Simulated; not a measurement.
# O, PBE: a self-consistent calculation at fixed positions

Program: an electronic-structure code (development build), plane waves with its own PAW datasets. The system is an isolated atom, molecule or cluster in a periodic box.

## Input

Lengths are in Å, energies in eV and positions fractional. Keys for the starting density, mixing and convergence are left out.

```yaml
crystal:
  lattice:
    - [8.523242, 0.0, 0.0]
    - [0.0, 6.266006, 0.0]
    - [0.0, 0.0, 6.289442]
  atoms:
    - { symbol: O, position: [0.49467, 0.427408, 0.276878] }
kpoints:
  mp_grid: { grid: [1, 1, 1], shift: [0.0, 0.0, 0.0] }
magnetization:
  spin_polarized: false
scf:
  occupations: { method: fermi_dirac }
  lower_state_search: "off"
hamiltonian:
  pseudopotentials: { kind: paw }
  xc: pbe
basis:
  ecutwfc: 420
```

## Result

- Free energy: -560.3343 eV per cell, -560.3343 eV per atom (its zero depends on the PAW datasets)
- Energy extrapolated to zero smearing: -560.1434 eV per cell
- Valence electrons: 6
- k-points at the start of the run: 1
- Spin: not polarised

Electrons near each atom are the smooth valence density's integral over a sphere (radii in Å: O 0.95). The spheres may overlap, only waves up to 11 Å⁻¹ are summed, and the values aren't ionic charges.

| Atom | Electrons |
|---|---|
| O 1 | 5.00 |

Long-wave Fourier components of the smooth valence density, as its integral over the cell times exp(-iG·r), in electrons:

| h k l | d, Å | Re | Im |
|---|---|---|---|
| 1 0 0 | 8.523 | -5.71 | -0.19 |
| 0 0 1 | 6.289 | -0.92 | -5.41 |
| 0 1 0 | 6.266 | -4.93 | -2.42 |
| 1 0 1 | 5.061 | 0.71 | 5.19 |
| 1 0 -1 | 5.061 | 1.05 | -5.13 |
| 1 1 0 | 5.048 | 4.62 | 2.46 |
| 1 -1 0 | 5.048 | 4.78 | -2.15 |
| 0 1 1 | 4.439 | -1.43 | 4.84 |
| 0 1 -1 | 4.439 | 2.95 | -4.09 |
| 2 0 0 | 4.262 | 4.96 | 0.33 |
| 1 1 1 | 3.937 | 1.52 | -4.58 |
| 1 1 -1 | 3.937 | -2.95 | 3.81 |
| 1 -1 1 | 3.937 | -2.69 | -4.00 |
| 1 -1 -1 | 3.937 | 1.21 | 4.67 |

This state isn't known to be the ground state.
